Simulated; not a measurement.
# CoSe4SnTl2, a composed functional: a self-consistent calculation at fixed positions

Program: an electronic-structure code (development build), plane waves with its own PAW datasets. The cell is a known structure type with other elements put in, at an estimated volume. It was generated, and needn't be a real material.

## Input

Lengths are in Å, energies in eV and positions fractional. Keys for the starting density, mixing and convergence are left out.

```yaml
crystal:
  lattice:
    - [0.0, 6.120698, 0.0]
    - [6.120698, 0.0, 0.0]
    - [3.060349, 3.060349, -6.109575]
  atoms:
    - { symbol: Co, position: [0.0, 0.0, 0.0] }
    - { symbol: Se, position: [0.3702, 0.3702, 0.7384] }
    - { symbol: Se, position: [0.6298, 0.1086, 0.2616] }
    - { symbol: Se, position: [0.8914, 0.8914, 0.7384] }
    - { symbol: Se, position: [0.1086, 0.6298, 0.2616] }
    - { symbol: Sn, position: [0.5, 0.5, 0.0] }
    - { symbol: Tl, position: [0.75, 0.25, 0.5] }
    - { symbol: Tl, position: [0.25, 0.75, 0.5] }
kpoints:
  mp_grid: { grid: [4, 4, 3], shift: [0.0, 0.0, 0.5] }
magnetization:
  spin_polarized: false
scf:
  occupations: { method: fermi_dirac, width: 0.0157 }
  lower_state_search: "off"
hamiltonian:
  pseudopotentials: { kind: paw }
  xc: { exchange: r2scan, correlation: pbesol }
total_charge: -1
basis:
  ecutwfc: 500
```

## Result

- Free energy: -56055.6904 eV per cell, -7006.9613 eV per atom (its zero depends on the PAW datasets)
- Energy extrapolated to zero smearing: -56055.6862 eV per cell
- Valence electrons: 122
- k-points at the start of the run: 17
- Spin: not polarised

Electrons near each atom are the smooth valence density's integral over a sphere (radii in Å: Co 1.39, Se 1.40, Sn 1.40, Tl 1.40). The spheres may overlap, only waves up to 11 Å⁻¹ are summed, and the values aren't ionic charges.

| Atom | Electrons |
|---|---|
| Co 1 | 16.21 |
| Se 2 | 15.16 |
| Se 3 | 15.17 |
| Se 4 | 15.17 |
| Se 5 | 15.17 |
| Sn 6 | 12.18 |
| Tl 7 | 11.48 |
| Tl 8 | 11.48 |

Long-wave Fourier components of the smooth valence density, as its integral over the cell times exp(-iG·r), in electrons:

| h k l | d, Å | Re | Im |
|---|---|---|---|
| 0 0 1 | 6.110 | 1.67 | 0.00 |
| 0 1 0 | 5.473 | 6.53 | 0.00 |
| 0 1 1 | 5.473 | 6.53 | 0.00 |
| 1 0 0 | 5.473 | 6.53 | 0.00 |
| 1 0 1 | 5.473 | 6.53 | 0.00 |
| 1 1 1 | 4.328 | 6.63 | 0.00 |
| 1 -1 0 | 4.328 | 6.63 | 0.00 |
| 1 1 0 | 3.532 | 38.8 | 47.7 |
| 1 1 2 | 3.532 | 38.8 | -47.7 |
| 1 -1 1 | 3.532 | 38.8 | 47.7 |
| 1 -1 -1 | 3.532 | 38.8 | -47.7 |
| 0 1 2 | 3.391 | 2.01 | 0.00 |
| 0 1 -1 | 3.391 | 2.01 | 0.00 |
| 1 0 2 | 3.391 | 2.01 | 0.00 |

This state isn't known to be the ground state.
